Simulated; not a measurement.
# Os2, PBE0: a self-consistent calculation at fixed positions

Program: an electronic-structure code (development build), plane waves with its own PAW datasets. The cell is strained, with displaced atoms. It was generated, and needn't be a real material.

## Input

Lengths are in Å, energies in eV and positions fractional. Keys for the starting density, mixing and convergence are left out.

```yaml
crystal:
  lattice:
    - [1.386264, 2.429577, 0.007436]
    - [-1.371344, 2.420963, -0.012025]
    - [0.03073, -0.004184, 4.432517]
  atoms:
    - { symbol: Os, position: [0.426182, 0.298956, 0.290541], spin: 2.0 }
    - { symbol: Os, position: [0.750929, 0.612382, 0.76633], spin: 2.0 }
kpoints:
  mp_grid: { grid: [5, 5, 2], shift: [0, 0, 0] }
magnetization:
  spin_polarized: true
scf:
  occupations: { method: fermi_dirac }
hamiltonian:
  pseudopotentials: { kind: paw }
  xc: pbe0
basis:
  ecutwfc: 420
```

## Result

The hybrid ran on the mesh above. Its free energy and density were then corrected to a 7×7×4 mesh, by adding the change that a PBE run showed between the two meshes.

- Free energy: -22766.2718 eV per cell, -11383.1359 eV per atom (its zero depends on the PAW datasets)
- Valence electrons: 32
- k-points at the start of the run: 26
- Spin: collinear
- Total spin moment of the cell: about 0.0 μB

Electrons near each atom are the smooth valence density's integral over a sphere (radii in Å: Os 1.40). The spheres may overlap, only waves up to 11 Å⁻¹ are summed, and the values aren't ionic charges. The spin moments are the program's own, from other spheres that don't overlap.

| Atom | Electrons | Spin moment, μB |
|---|---|---|
| Os 1 | 15.01 | 0.02 |
| Os 2 | 15.01 | 0.02 |

Long-wave Fourier components of the smooth valence density, as its integral over the cell times exp(-iG·r), in electrons:

| h k l | d, Å | Re | Im |
|---|---|---|---|
| 0 0 1 | 4.432 | -1.83 | 0.33 |
| 1 1 0 | 2.425 | -5.58 | 1.59 |
| 1 0 0 | 2.404 | -6.06 | 3.77 |
| 0 1 0 | 2.391 | -7.20 | -2.06 |
| 0 0 2 | 2.216 | -11.1 | 4.15 |
| 1 1 -1 | 2.129 | -9.76 | 0.97 |
| 1 1 1 | 2.126 | 9.44 | -4.64 |
| 1 0 1 | 2.123 | -6.71 | 6.07 |
| 0 1 -1 | 2.116 | 8.73 | 4.29 |
| 1 0 -1 | 2.103 | 9.11 | -3.62 |
| 0 1 1 | 2.093 | -8.54 | -0.85 |
| 1 0 2 | 1.639 | 2.58 | -3.34 |
| 1 1 -2 | 1.638 | 3.62 | 0.29 |
| 0 1 -2 | 1.636 | 2.18 | 1.61 |

This state isn't known to be the ground state.
